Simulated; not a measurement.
# Mn4O8H4, PBE +U: a self-consistent calculation at fixed positions

Program: an electronic-structure code (development build), plane waves with its own PAW datasets. The cell is a known structure type with other elements put in, at an estimated volume. It was generated, and needn't be a real material.

## Input

Lengths are in Å, energies in eV and positions fractional. Keys for the starting density, mixing and convergence are left out.

```yaml
crystal:
  lattice:
    - [-3.9455063, 0.0, 3.1197023]
    - [-3.9455063, 0.0, -3.1197023]
    - [0.0, 6.37703911, 1.55985165]
  atoms:
    - { symbol: Mn, position: [0.036, 0.714, 0.356] }
    - { symbol: Mn, position: [0.536, 0.214, 0.356] }
    - { symbol: Mn, position: [0.464, 0.786, 0.644] }
    - { symbol: Mn, position: [0.964, 0.286, 0.644] }
    - { symbol: O, position: [0.234, 0.516, 0.564] }
    - { symbol: O, position: [0.734, 0.016, 0.564] }
    - { symbol: O, position: [0.266, 0.984, 0.436] }
    - { symbol: O, position: [0.766, 0.484, 0.436] }
    - { symbol: O, position: [0.3375, 0.4125, 0.15] }
    - { symbol: O, position: [0.8375, 0.9125, 0.15] }
    - { symbol: O, position: [0.1625, 0.0875, 0.85] }
    - { symbol: O, position: [0.6625, 0.5875, 0.85] }
    - { symbol: H, position: [0.0, 0.0, 0.0] }
    - { symbol: H, position: [0.5, 0.5, 0.0] }
    - { symbol: H, position: [0.25, 0.25, 0.0] }
    - { symbol: H, position: [0.75, 0.75, 0.0] }
kpoints:
  mp_grid: { grid: [4, 4, 3], shift: [0.5, 0.5, 0.5] }
magnetization:
  spin_polarized: true
scf:
  occupations: { method: fermi_dirac }
hamiltonian:
  pseudopotentials: { kind: paw }
  xc: pbe
  hubbard:
    projectors: all-electron-ortho-atomic
    sites: [{ species: Mn, l: d, u_eff: 4.23 }]
basis:
  ecutwfc: 420
```

## Result

- Free energy: -20191.4948 eV per cell, -1261.9684 eV per atom (its zero depends on the PAW datasets)
- Energy extrapolated to zero smearing: -20191.4240 eV per cell
- Valence electrons: 112
- k-points at the start of the run: 16
- Spin: collinear
- Total spin moment of the cell: about 16.0 μB

Electrons near each atom are the smooth valence density's integral over a sphere (radii in Å: Mn 1.40, O 0.95, H 0.66). The spheres may overlap, only waves up to 11 Å⁻¹ are summed, and the values aren't ionic charges. The spin moments are the program's own, from other spheres that don't overlap.

| Atom | Electrons | Spin moment, μB |
|---|---|---|
| Mn 1 | 14.69 | 3.69 |
| Mn 2 | 14.69 | 3.69 |
| Mn 3 | 14.69 | 3.69 |
| Mn 4 | 14.69 | 3.69 |
| O 5 | 5.70 | -0.19 |
| O 6 | 5.70 | -0.19 |
| O 7 | 5.70 | -0.19 |
| O 8 | 5.70 | -0.19 |
| O 9 | 5.69 | -0.04 |
| O 10 | 5.69 | -0.04 |
| O 11 | 5.69 | -0.04 |
| O 12 | 5.69 | -0.04 |
| H 13 | 0.58 | 0.01 |
| H 14 | 0.58 | 0.01 |
| H 15 | 0.58 | 0.01 |
| H 16 | 0.58 | 0.01 |

Long-wave Fourier components of the smooth valence density, as its integral over the cell times exp(-iG·r), in electrons:

| h k l | d, Å | Re | Im |
|---|---|---|---|
| 0 0 1 | 6.377 | -37.5 | 0.00 |
| 1 1 1 | 3.355 | 42.1 | 0.00 |
| 1 1 -1 | 3.355 | -42.1 | 0.00 |
| 0 0 2 | 3.188 | -0.69 | 0.00 |
| 1 -1 1 | 3.030 | -3.47 | 0.00 |
| 1 -1 0 | 3.030 | -3.47 | 0.00 |
| 1 -1 2 | 2.515 | 48.7 | 0.00 |
| 1 -1 -1 | 2.515 | 48.7 | 0.00 |
| 1 1 2 | 2.480 | -9.36 | 0.00 |
| 1 1 -2 | 2.480 | 9.36 | 0.00 |
| 0 2 -1 | 2.403 | 10.3 | 0.00 |
| 2 0 1 | 2.403 | -10.3 | 0.00 |
| 0 2 0 | 2.403 | -10.3 | 0.00 |
| 2 0 0 | 2.403 | 10.3 | 0.00 |

This state isn't known to be the ground state.
